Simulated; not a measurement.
# RhCu4Zn8, a composed functional: a self-consistent calculation at fixed positions

Program: an electronic-structure code (development build), plane waves with its own PAW datasets. The cell is a known structure type with other elements put in, at an estimated volume. It was generated, and needn't be a real material.

## Input

Lengths are in Å, energies in eV and positions fractional. Keys for the starting density, mixing and convergence are left out.

```yaml
crystal:
  lattice:
    - [0.0, 0.0, 4.887331]
    - [4.102201, -4.102201, 2.443665]
    - [4.102201, 4.102201, -2.443665]
  atoms:
    - { symbol: Rh, position: [0.0, 0.0, 0.0] }
    - { symbol: Cu, position: [0.5, 0.0, 0.5] }
    - { symbol: Cu, position: [0.5, 0.5, 0.0] }
    - { symbol: Cu, position: [0.0, 0.0, 0.5] }
    - { symbol: Cu, position: [0.0, 0.5, 0.0] }
    - { symbol: Zn, position: [0.0, 0.34633, 0.34633] }
    - { symbol: Zn, position: [0.34633, 0.65367, 0.34633] }
    - { symbol: Zn, position: [0.0, 0.65367, 0.65367] }
    - { symbol: Zn, position: [0.65367, 0.34633, 0.65367] }
    - { symbol: Zn, position: [0.5, 0.78473, 0.78473] }
    - { symbol: Zn, position: [0.28473, 0.21527, 0.78473] }
    - { symbol: Zn, position: [0.5, 0.21527, 0.21527] }
    - { symbol: Zn, position: [0.71527, 0.78473, 0.21527] }
kpoints:
  mp_grid: { grid: [4, 3, 3], shift: [0.0, 0.0, 0.0] }
magnetization:
  spin_polarized: false
scf:
  occupations: { method: fermi_dirac, width: 0.0239 }
  lower_state_search: "off"
hamiltonian:
  pseudopotentials: { kind: paw }
  xc: { exchange: b88, correlation: pbe }
basis:
  ecutwfc: 420
```

## Result

- Free energy: -59581.3534 eV per cell, -4583.1810 eV per atom (its zero depends on the PAW datasets)
- Energy extrapolated to zero smearing: -59581.3474 eV per cell
- Valence electrons: 189
- k-points at the start of the run: 14
- Spin: not polarised

Electrons near each atom are the smooth valence density's integral over a sphere (radii in Å: Rh 1.40, Cu 1.40, Zn 1.40). The spheres may overlap, only waves up to 11 Å⁻¹ are summed, and the values aren't ionic charges.

| Atom | Electrons |
|---|---|
| Rh 1 | 15.96 |
| Cu 2 | 19.08 |
| Cu 3 | 19.08 |
| Cu 4 | 19.08 |
| Cu 5 | 19.08 |
| Zn 6 | 11.57 |
| Zn 7 | 11.56 |
| Zn 8 | 11.57 |
| Zn 9 | 11.56 |
| Zn 10 | 11.71 |
| Zn 11 | 11.71 |
| Zn 12 | 11.71 |
| Zn 13 | 11.71 |

Long-wave Fourier components of the smooth valence density, as its integral over the cell times exp(-iG·r), in electrons:

| h k l | d, Å | Re | Im |
|---|---|---|---|
| 0 0 1 | 5.801 | -0.15 | 0.00 |
| 0 1 0 | 5.801 | -0.15 | 0.00 |
| 1 0 0 | 4.199 | -2.09 | 0.00 |
| 1 0 -1 | 4.199 | -2.09 | 0.00 |
| 1 1 -1 | 4.199 | -2.09 | 0.00 |
| 1 1 0 | 4.199 | -2.09 | 0.00 |
| 0 1 -1 | 4.102 | -37.7 | 0.00 |
| 0 1 1 | 4.102 | -37.7 | 0.00 |
| 1 0 1 | 2.934 | 6.69 | 0.00 |
| 1 0 -2 | 2.934 | 6.69 | 0.00 |
| 1 1 1 | 2.934 | 6.69 | 0.00 |
| 1 1 -2 | 2.934 | 6.69 | 0.00 |
| 1 2 -1 | 2.934 | 6.69 | 0.00 |
| 1 -1 0 | 2.934 | 6.69 | 0.00 |

This state isn't known to be the ground state.
